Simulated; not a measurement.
# O16Rb8Li4V4, r2SCAN: a self-consistent calculation at fixed positions

Program: an electronic-structure code (development build), plane waves with its own PAW datasets. The cell is disordered. It was generated, and needn't be a real material.

## Input

Lengths are in Å, energies in eV and positions fractional. Keys for the starting density, mixing and convergence are left out.

```yaml
crystal:
  lattice:
    - [8.847545, 0.153109, 0.742125]
    - [0.48456, 9.183549, -2.115984]
    - [-0.458235, -1.365913, 7.728291]
  atoms:
    - { symbol: O, position: [0.366046, 0.257281, 0.319729] }
    - { symbol: O, position: [0.494388, 0.23006, 0.133248] }
    - { symbol: O, position: [0.476525, 0.067196, 0.186976] }
    - { symbol: O, position: [0.675895, 0.978918, 0.688129] }
    - { symbol: O, position: [0.790314, 0.354102, 0.634681] }
    - { symbol: O, position: [0.680856, 0.461412, 0.217388] }
    - { symbol: O, position: [0.03204, 0.500961, 0.194455] }
    - { symbol: O, position: [0.826701, 0.329019, 0.219945] }
    - { symbol: Rb, position: [0.386152, 0.791342, 0.245099] }
    - { symbol: Rb, position: [0.27853, 0.512593, 0.763667] }
    - { symbol: Rb, position: [0.109196, 0.089129, 0.143529] }
    - { symbol: Rb, position: [0.544511, 0.178243, 0.548376] }
    - { symbol: O, position: [0.631934, 0.94293, 0.224598] }
    - { symbol: O, position: [0.235952, 0.809933, 0.960748] }
    - { symbol: O, position: [0.900116, 0.896426, 0.796115] }
    - { symbol: O, position: [0.81799, 0.592566, 0.235631] }
    - { symbol: Li, position: [0.562091, 0.627858, 0.475013] }
    - { symbol: Li, position: [0.761669, 0.098414, 0.153787] }
    - { symbol: Li, position: [0.583882, 0.699165, 0.847448] }
    - { symbol: Li, position: [0.70333, 0.82517, 0.404129] }
    - { symbol: O, position: [0.597817, 0.943149, 0.002913] }
    - { symbol: O, position: [0.966178, 0.457463, 0.815573] }
    - { symbol: O, position: [0.143275, 0.760354, 0.49803] }
    - { symbol: O, position: [0.191425, 0.30993, 0.446949] }
    - { symbol: Rb, position: [0.92037, 0.567024, 0.541125] }
    - { symbol: Rb, position: [0.872877, 0.197484, 0.842021] }
    - { symbol: Rb, position: [0.384449, 0.925683, 0.747436] }
    - { symbol: Rb, position: [0.885388, 0.759204, 0.040744] }
    - { symbol: V, position: [0.300651, 0.504754, 0.349063] }
    - { symbol: V, position: [0.149442, 0.064584, 0.537306] }
    - { symbol: V, position: [0.598987, 0.457712, 0.941239] }
    - { symbol: V, position: [0.301463, 0.288773, 0.979417] }
kpoints:
  mp_grid: { grid: [2, 2, 3], shift: [0.0, 0.5, 0.5] }
magnetization:
  spin_polarized: false
scf:
  occupations: { method: fermi_dirac }
  lower_state_search: "off"
hamiltonian:
  pseudopotentials: { kind: paw }
  xc: r2scan
basis:
  ecutwfc: 500
```

## Result

- Free energy: -47756.6416 eV per cell, -1492.3950 eV per atom (its zero depends on the PAW datasets)
- Energy extrapolated to zero smearing: -47756.2217 eV per cell
- Valence electrons: 232
- k-points at the start of the run: 6
- Spin: not polarised

Electrons near each atom are the smooth valence density's integral over a sphere (radii in Å: O 0.95, Rb 1.40, Li 1.40, V 1.40). The spheres may overlap, only waves up to 11 Å⁻¹ are summed, and the values aren't ionic charges.

| Atom | Electrons |
|---|---|
| O 1 | 5.45 |
| O 2 | 5.41 |
| O 3 | 5.36 |
| O 4 | 5.40 |
| O 5 | 5.34 |
| O 6 | 5.37 |
| O 7 | 5.26 |
| O 8 | 5.39 |
| Rb 9 | 7.53 |
| Rb 10 | 7.54 |
| Rb 11 | 7.52 |
| Rb 12 | 7.53 |
| O 13 | 5.50 |
| O 14 | 5.48 |
| O 15 | 5.31 |
| O 16 | 5.37 |
| Li 17 | 2.55 |
| Li 18 | 2.71 |
| Li 19 | 2.58 |
| Li 20 | 2.69 |
| O 21 | 5.39 |
| O 22 | 5.32 |
| O 23 | 5.36 |
| O 24 | 5.47 |
| Rb 25 | 7.53 |
| Rb 26 | 7.55 |
| Rb 27 | 7.54 |
| Rb 28 | 7.52 |
| V 29 | 11.52 |
| V 30 | 11.45 |
| V 31 | 11.54 |
| V 32 | 11.60 |

Long-wave Fourier components of the smooth valence density, as its integral over the cell times exp(-iG·r), in electrons:

| h k l | d, Å | Re | Im |
|---|---|---|---|
| 1 0 0 | 8.861 | -11.9 | -7.98 |
| 0 1 0 | 8.662 | -8.58 | -18.8 |
| 0 0 1 | 7.223 | 12.5 | -15.2 |
| 0 1 -1 | 7.090 | 4.19 | -11.0 |
| 1 1 0 | 6.397 | -17.7 | 4.62 |
| 1 -1 0 | 6.009 | -4.68 | -11.0 |
| 1 0 1 | 5.723 | -18.3 | 28.0 |
| 1 1 -1 | 5.558 | -1.01 | -13.5 |
| 1 -1 1 | 5.514 | 0.69 | -5.92 |
| 1 0 -1 | 5.482 | -5.87 | 2.49 |
| 0 1 1 | 4.709 | -3.56 | 8.51 |
| 0 2 -1 | 4.599 | 5.22 | 13.9 |
| 2 0 0 | 4.430 | -17.3 | 5.87 |
| 0 2 0 | 4.331 | 17.5 | 14.5 |

This state isn't known to be the ground state.
